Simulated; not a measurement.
# Br2P2Se2, a composed functional: a self-consistent calculation at fixed positions

Program: an electronic-structure code (development build), plane waves with its own PAW datasets. The cell is a known structure type with other elements put in, then strained and with its atoms displaced. It was generated, and needn't be a real material.

## Input

Lengths are in Å, energies in eV and positions fractional. Keys for the starting density, mixing and convergence are left out.

```yaml
crystal:
  lattice:
    - [-0.022133, -0.028211, 5.132659]
    - [3.646993, -0.010809, -0.015894]
    - [1.815315, 6.51602, -2.610352]
  atoms:
    - { symbol: Br, position: [0.603728, 0.920539, 0.212709] }
    - { symbol: Br, position: [0.38361, 0.061716, 0.793438] }
    - { symbol: P, position: [0.227381, 0.547207, 0.001403] }
    - { symbol: P, position: [0.784372, 0.489776, 0.028994] }
    - { symbol: Se, position: [0.266677, 0.800994, 0.410107] }
    - { symbol: Se, position: [0.784221, 0.170185, 0.602804] }
kpoints:
  mp_grid: { grid: [4, 5, 3], shift: [0.0, 0.0, 0.0] }
magnetization:
  spin_polarized: false
scf:
  occupations: { method: fermi_dirac, width: 0.0209 }
  lower_state_search: "off"
hamiltonian:
  pseudopotentials: { kind: paw }
  xc: { exchange: { slater: 0.61, rpw86: 0.39 }, correlation: pbe }
basis:
  ecutwfc: 420
```

## Result

- Free energy: -17710.0770 eV per cell, -2951.6795 eV per atom (its zero depends on the PAW datasets)
- Energy extrapolated to zero smearing: -17710.0724 eV per cell
- Valence electrons: 56
- k-points at the start of the run: 31
- Spin: not polarised

Electrons near each atom are the smooth valence density's integral over a sphere (radii in Å: Br 1.40, P 1.39, Se 1.40). The spheres may overlap, only waves up to 11 Å⁻¹ are summed, and the values aren't ionic charges.

| Atom | Electrons |
|---|---|
| Br 1 | 6.18 |
| Br 2 | 6.11 |
| P 3 | 4.32 |
| P 4 | 4.25 |
| Se 5 | 14.67 |
| Se 6 | 14.65 |

Long-wave Fourier components of the smooth valence density, as its integral over the cell times exp(-iG·r), in electrons:

| h k l | d, Å | Re | Im |
|---|---|---|---|
| 0 0 1 | 6.507 | -13.2 | 0.18 |
| 1 0 -1 | 4.793 | 6.81 | -2.10 |
| 1 0 0 | 4.756 | -4.73 | -0.54 |
| 0 1 0 | 3.517 | 11.3 | 1.71 |
| 0 1 1 | 3.506 | 4.70 | 1.33 |
| 1 0 -2 | 3.331 | -18.6 | 1.85 |
| 1 0 1 | 3.295 | -10.0 | 2.65 |
| 0 0 2 | 3.253 | 6.29 | -1.16 |
| 1 -1 -1 | 2.985 | 14.6 | -4.61 |
| 1 1 0 | 2.961 | 14.8 | -1.91 |
| 0 1 -1 | 2.800 | -20.9 | -2.31 |
| 0 1 2 | 2.783 | -20.0 | 0.63 |
| 1 -1 -2 | 2.715 | -15.3 | 2.36 |
| 1 -1 0 | 2.712 | -20.2 | 4.40 |

This state isn't known to be the ground state.
